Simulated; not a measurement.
# Re4Co4B4, a composed functional: a self-consistent calculation at fixed positions

Program: an electronic-structure code (development build), plane waves with its own PAW datasets. The cell is strained, with displaced atoms. It was generated, and needn't be a real material.

## Input

Lengths are in Å, energies in eV and positions fractional. Keys for the starting density, mixing and convergence are left out.

```yaml
crystal:
  lattice:
    - [5.552774, 0.01371, -0.026406]
    - [0.007818, 3.216406, 0.001745]
    - [-0.030641, 0.003551, 6.480117]
  atoms:
    - { symbol: Re, position: [0.042587, 0.241334, 0.170152] }
    - { symbol: Re, position: [0.488795, 0.745811, 0.682965] }
    - { symbol: Re, position: [0.543911, 0.239047, 0.291507] }
    - { symbol: Re, position: [0.972225, 0.729619, 0.824444] }
    - { symbol: Co, position: [0.174226, 0.301161, 0.574696] }
    - { symbol: Co, position: [0.333182, 0.757172, 0.074] }
    - { symbol: Co, position: [0.642904, 0.24233, 0.944096] }
    - { symbol: Co, position: [0.87434, 0.743666, 0.435594] }
    - { symbol: B, position: [0.742126, 0.236154, 0.628128] }
    - { symbol: B, position: [0.739684, 0.752927, 0.118445] }
    - { symbol: B, position: [0.272833, 0.25546, 0.850161] }
    - { symbol: B, position: [0.227218, 0.754087, 0.359696] }
kpoints:
  mp_grid: { grid: [3, 6, 3], shift: [0.0, 0.0, 0.0] }
magnetization:
  spin_polarized: false
scf:
  occupations: { method: fermi_dirac }
  lower_state_search: "off"
hamiltonian:
  pseudopotentials: { kind: paw }
  xc: { exchange: { pbe: 0.8, rpw86: 0.2 }, correlation: pbesol }
basis:
  ecutwfc: 420
```

## Result

- Free energy: -64763.9946 eV per cell, -5396.9996 eV per atom (its zero depends on the PAW datasets)
- Energy extrapolated to zero smearing: -64763.8548 eV per cell
- Valence electrons: 140
- k-points at the start of the run: 28
- Spin: not polarised

Electrons near each atom are the smooth valence density's integral over a sphere (radii in Å: Re 1.40, Co 1.39, B 1.15). The spheres may overlap, only waves up to 11 Å⁻¹ are summed, and the values aren't ionic charges.

| Atom | Electrons |
|---|---|
| Re 1 | 14.16 |
| Re 2 | 14.17 |
| Re 3 | 14.09 |
| Re 4 | 14.07 |
| Co 5 | 17.94 |
| Co 6 | 18.17 |
| Co 7 | 18.13 |
| Co 8 | 17.73 |
| B 9 | 3.27 |
| B 10 | 3.40 |
| B 11 | 3.47 |
| B 12 | 3.37 |

Long-wave Fourier components of the smooth valence density, as its integral over the cell times exp(-iG·r), in electrons:

| h k l | d, Å | Re | Im |
|---|---|---|---|
| 0 0 1 | 6.480 | 3.77 | -1.01 |
| 1 0 0 | 5.553 | 0.21 | -2.66 |
| 1 0 -1 | 4.236 | -13.3 | 1.41 |
| 1 0 1 | 4.197 | -13.9 | -0.11 |
| 0 0 2 | 3.240 | 10.3 | -5.85 |
| 0 1 0 | 3.216 | -3.57 | 0.64 |
| 0 1 1 | 2.882 | -0.05 | -6.31 |
| 0 1 -1 | 2.880 | 9.25 | 0.99 |
| 1 0 -2 | 2.810 | 31.9 | -3.69 |
| 1 1 0 | 2.789 | -3.21 | 8.07 |
| 1 0 2 | 2.787 | -26.1 | 3.82 |
| 1 -1 0 | 2.777 | -4.03 | -1.84 |
| 2 0 0 | 2.776 | 6.55 | -3.62 |
| 1 1 -1 | 2.565 | 30.6 | 1.44 |

This state isn't known to be the ground state.
